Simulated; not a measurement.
# BiCsF5, a composed functional: a self-consistent calculation at fixed positions

Program: an electronic-structure code (development build), plane waves with its own PAW datasets. The cell is a crystal's, with a point defect. It was generated, and needn't be a real material.

## Input

Lengths are in Å, energies in eV and positions fractional. Keys for the starting density, mixing and convergence are left out.

```yaml
crystal:
  lattice:
    - [3.821747, 2.224358, 2.635429]
    - [-3.814997, 2.24295, 2.609791]
    - [0.019476, -4.440385, 2.59981]
  atoms:
    - { symbol: Bi, position: [0.994257, 0.993019, 0.01859] }
    - { symbol: Cs, position: [0.480242, 0.472047, 0.536461] }
    - { symbol: F, position: [0.122808, 0.711999, 0.741504] }
    - { symbol: F, position: [0.80495, 0.13612, 0.725504] }
    - { symbol: F, position: [0.297208, 0.183525, 0.850171] }
    - { symbol: F, position: [0.914635, 0.296318, 0.252528] }
    - { symbol: F, position: [0.171834, 0.898683, 0.26731] }
kpoints:
  mp_grid: { grid: [2, 2, 2], shift: [0, 0, 0] }
magnetization:
  spin_polarized: false
scf:
  occupations: { method: fermi_dirac }
hamiltonian:
  pseudopotentials: { kind: paw }
  xc: { exchange: pbesol, correlation: pbesol, exx: { coeff: 0.13 } }
total_charge: -2
basis:
  ecutwfc: 420
```

## Result

The hybrid ran on the mesh above. Its free energy and density were then corrected to a 4×4×4 mesh, by adding the change that a PBEsol run showed between the two meshes.

- Free energy: -21856.3762 eV per cell, -3122.3395 eV per atom (its zero depends on the PAW datasets)
- Valence electrons: 61
- k-points at the start of the run: 8
- Spin: not polarised

Electrons near each atom are the smooth valence density's integral over a sphere (radii in Å: Bi 1.40, Cs 1.40, F 0.96). The spheres may overlap, only waves up to 11 Å⁻¹ are summed, and the values aren't ionic charges.

| Atom | Electrons |
|---|---|
| Bi 1 | 14.53 |
| Cs 2 | 6.85 |
| F 3 | 6.79 |
| F 4 | 6.84 |
| F 5 | 6.79 |
| F 6 | 6.83 |
| F 7 | 7.12 |

Long-wave Fourier components of the smooth valence density, as its integral over the cell times exp(-iG·r), in electrons:

| h k l | d, Å | Re | Im |
|---|---|---|---|
| 1 0 0 | 5.080 | 19.2 | -7.16 |
| 0 0 1 | 5.066 | 7.47 | 5.35 |
| 0 1 0 | 5.063 | 14.3 | -7.35 |
| 0 1 -1 | 3.853 | 13.3 | -1.20 |
| 1 0 -1 | 3.836 | 10.6 | 2.67 |
| 1 -1 0 | 3.818 | 5.29 | -3.98 |
| 1 1 0 | 3.392 | 21.6 | 0.18 |
| 1 0 1 | 3.381 | 11.6 | -7.22 |
| 0 1 1 | 3.360 | 13.7 | -2.33 |
| 1 1 -1 | 3.078 | 14.3 | 2.26 |
| 1 -1 1 | 3.061 | 7.87 | -1.43 |
| 1 -1 -1 | 3.038 | 8.93 | -2.63 |
| 1 1 1 | 2.615 | -12.7 | -3.45 |
| 2 0 0 | 2.540 | 0.08 | 2.21 |

This state isn't known to be the ground state.
